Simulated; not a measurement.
# Br6SeCs2, PBE: a self-consistent calculation at fixed positions

Program: an electronic-structure code (development build), plane waves with its own PAW datasets. The cell is a known structure type with other elements put in, at an estimated volume. It was generated, and needn't be a real material.

## Input

Lengths are in Å, energies in eV and positions fractional. Keys for the starting density, mixing and convergence are left out.

```yaml
crystal:
  lattice:
    - [0.0, 5.391516, 5.391516]
    - [5.391516, 0.0, 5.391516]
    - [5.391516, 5.391516, 0.0]
  atoms:
    - { symbol: Br, position: [0.7514, 0.2486, 0.2486] }
    - { symbol: Br, position: [0.2486, 0.7514, 0.2486] }
    - { symbol: Br, position: [0.2486, 0.7514, 0.7514] }
    - { symbol: Br, position: [0.7514, 0.2486, 0.7514] }
    - { symbol: Br, position: [0.2486, 0.2486, 0.7514] }
    - { symbol: Br, position: [0.7514, 0.7514, 0.2486] }
    - { symbol: Se, position: [0.0, 0.0, 0.0] }
    - { symbol: Cs, position: [0.25, 0.25, 0.25] }
    - { symbol: Cs, position: [0.75, 0.75, 0.75] }
kpoints:
  mp_grid: { grid: [3, 3, 3], shift: [0.0, 0.0, 0.0] }
magnetization:
  spin_polarized: false
scf:
  occupations: { method: fermi_dirac }
  lower_state_search: "off"
hamiltonian:
  pseudopotentials: { kind: paw }
  xc: pbe
basis:
  ecutwfc: 420
```

## Result

- Free energy: -33518.2476 eV per cell, -3724.2497 eV per atom (its zero depends on the PAW datasets)
- Energy extrapolated to zero smearing: -33518.2472 eV per cell
- Valence electrons: 76
- k-points at the start of the run: 4
- Spin: not polarised

Electrons near each atom are the smooth valence density's integral over a sphere (radii in Å: Br 1.40, Se 1.40, Cs 1.40). The spheres may overlap, only waves up to 11 Å⁻¹ are summed, and the values aren't ionic charges.

| Atom | Electrons |
|---|---|
| Br 1 | 6.00 |
| Br 2 | 6.00 |
| Br 3 | 6.00 |
| Br 4 | 6.00 |
| Br 5 | 6.00 |
| Br 6 | 6.00 |
| Se 7 | 14.57 |
| Cs 8 | 6.67 |
| Cs 9 | 6.67 |

Long-wave Fourier components of the smooth valence density, as its integral over the cell times exp(-iG·r), in electrons:

| h k l | d, Å | Re | Im |
|---|---|---|---|
| 0 0 1 | 6.226 | 14.5 | 0.00 |
| 0 1 0 | 6.226 | 14.5 | 0.00 |
| 1 0 0 | 6.226 | 14.5 | 0.00 |
| 1 1 1 | 6.226 | 14.5 | 0.00 |
| 0 1 1 | 5.391 | 12.1 | 0.00 |
| 1 0 1 | 5.391 | 12.1 | 0.00 |
| 1 1 0 | 5.391 | 12.1 | 0.00 |
| 0 1 -1 | 3.812 | 12.6 | 0.00 |
| 1 0 -1 | 3.812 | 12.6 | 0.00 |
| 1 1 2 | 3.812 | 12.6 | 0.00 |
| 1 2 1 | 3.812 | 12.6 | 0.00 |
| 1 -1 0 | 3.812 | 12.6 | 0.00 |
| 2 1 1 | 3.812 | 12.6 | 0.00 |
| 0 1 2 | 3.251 | 11.1 | 0.00 |

This state isn't known to be the ground state.
